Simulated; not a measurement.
# O2YK, r2SCAN: a self-consistent calculation at fixed positions

Program: an electronic-structure code (development build), plane waves with its own PAW datasets. The cell is a known structure type with other elements put in, at an estimated volume. It was generated, and needn't be a real material.

## Input

Lengths are in Å, energies in eV and positions fractional. Keys for the starting density, mixing and convergence are left out.

```yaml
crystal:
  lattice:
    - [3.352515, 0.0, 0.0]
    - [-1.676257, 2.903365, 0.0]
    - [-1.676257, 0.967788, 6.283944]
  atoms:
    - { symbol: O, position: [0.223, 0.777, 0.669] }
    - { symbol: O, position: [0.777, 0.223, 0.331] }
    - { symbol: "Y", position: [0.5, 0.5, 0.5] }
    - { symbol: K, position: [0.0, 0.0, 0.0] }
kpoints:
  mp_grid: { grid: [6, 6, 3], shift: [0.0, 0.0, 0.5] }
magnetization:
  spin_polarized: false
scf:
  occupations: { method: fermi_dirac, width: 0.0279 }
  lower_state_search: "off"
hamiltonian:
  pseudopotentials: { kind: paw }
  xc: r2scan
basis:
  ecutwfc: 500
```

## Result

- Free energy: -6545.9045 eV per cell, -1636.4761 eV per atom (its zero depends on the PAW datasets)
- Energy extrapolated to zero smearing: -6545.9045 eV per cell
- Valence electrons: 32
- k-points at the start of the run: 34
- Spin: not polarised

Electrons near each atom are the smooth valence density's integral over a sphere (radii in Å: O 0.95, Y 1.40, K 1.40). The spheres may overlap, only waves up to 11 Å⁻¹ are summed, and the values aren't ionic charges.

| Atom | Electrons |
|---|---|
| O 1 | 5.77 |
| O 2 | 5.77 |
| Y 3 | 9.30 |
| K 4 | 7.89 |

Long-wave Fourier components of the smooth valence density, as the integral over the cell of the density times exp(-iG·r), in electrons:

| h k l | d, Å | Re | Im |
|---|---|---|---|
| 0 0 1 | 6.284 | -7.04 | 0.00 |
| 0 0 2 | 3.142 | 5.74 | 0.00 |
| 0 1 0 | 2.869 | 1.36 | 0.00 |
| 1 0 0 | 2.869 | 1.36 | 0.00 |
| 1 -1 -1 | 2.869 | 1.36 | 0.00 |
| 0 1 1 | 2.775 | 1.27 | 0.00 |
| 1 0 -1 | 2.775 | 1.27 | 0.00 |
| 1 -1 0 | 2.775 | 1.27 | 0.00 |
| 0 1 -1 | 2.472 | 14.5 | 0.00 |
| 1 0 1 | 2.472 | 14.5 | 0.00 |
| 1 -1 -2 | 2.472 | 14.5 | 0.00 |
| 0 1 2 | 2.300 | 5.44 | 0.00 |
| 1 0 -2 | 2.300 | 5.44 | 0.00 |
| 1 -1 1 | 2.300 | 5.44 | 0.00 |

This state isn't known to be the ground state.
